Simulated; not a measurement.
# Hf2Te2Ge2, a composed functional: a self-consistent calculation at fixed positions

Program: an electronic-structure code (development build), plane waves with its own PAW datasets. The cell matches entry 1538440 of the Crystallography Open Database, at 1.004 times its volume per atom.

## Input

Lengths are in Å, energies in eV and positions fractional. Keys for the starting density, mixing and convergence are left out.

```yaml
crystal:
  lattice:
    - [3.874751, 0.0, 0.0]
    - [0.0, 3.874751, 0.0]
    - [0.0, 0.0, 8.510435]
  atoms:
    - { symbol: Hf, position: [0.0, 0.5, 0.241] }
    - { symbol: Hf, position: [0.5, 0.0, 0.759] }
    - { symbol: Te, position: [0.0, 0.5, 0.62] }
    - { symbol: Te, position: [0.5, 0.0, 0.38] }
    - { symbol: Ge, position: [0.0, 0.0, 0.0] }
    - { symbol: Ge, position: [0.5, 0.5, 0.0] }
kpoints:
  mp_grid: { grid: [5, 5, 2], shift: [0.0, 0.0, 0.0] }
magnetization:
  spin_polarized: false
scf:
  occupations: { method: fermi_dirac, width: 0.0222 }
  lower_state_search: "off"
hamiltonian:
  pseudopotentials: { kind: paw }
  xc: { exchange: r2scan, correlation: pbe }
basis:
  ecutwfc: 500
```

## Result

- Free energy: -54059.8874 eV per cell, -9009.9812 eV per atom (its zero depends on the PAW datasets)
- Energy extrapolated to zero smearing: -54059.8859 eV per cell
- Valence electrons: 112
- k-points at the start of the run: 12
- Spin: not polarised

Electrons near each atom are the smooth valence density's integral over a sphere (radii in Å: Hf 1.40, Te 1.40, Ge 1.40). The spheres may overlap, only waves up to 11 Å⁻¹ are summed, and the values aren't ionic charges.

| Atom | Electrons |
|---|---|
| Hf 1 | 23.89 |
| Hf 2 | 23.89 |
| Te 3 | 14.30 |
| Te 4 | 14.30 |
| Ge 5 | 13.14 |
| Ge 6 | 13.14 |

Long-wave Fourier components of the smooth valence density, as its integral over the cell times exp(-iG·r), in electrons:

| h k l | d, Å | Re | Im |
|---|---|---|---|
| 0 0 1 | 8.510 | 7.71 | 0.00 |
| 0 0 2 | 4.255 | -17.0 | 0.00 |
| 0 1 1 | 3.526 | 0.00 | 23.5 |
| 0 1 -1 | 3.526 | 0.00 | -23.5 |
| 1 0 1 | 3.526 | 0.00 | -23.5 |
| 1 0 -1 | 3.526 | 0.00 | 23.5 |
| 0 1 2 | 2.865 | 0.00 | 21.9 |
| 0 1 -2 | 2.865 | 0.00 | -21.9 |
| 1 0 2 | 2.865 | 0.00 | -21.9 |
| 1 0 -2 | 2.865 | 0.00 | 21.9 |
| 0 0 3 | 2.837 | 24.3 | 0.00 |
| 1 1 0 | 2.740 | -31.4 | 0.00 |
| 1 -1 0 | 2.740 | -31.4 | 0.00 |
| 1 1 1 | 2.608 | 28.0 | 0.00 |

This state isn't known to be the ground state.
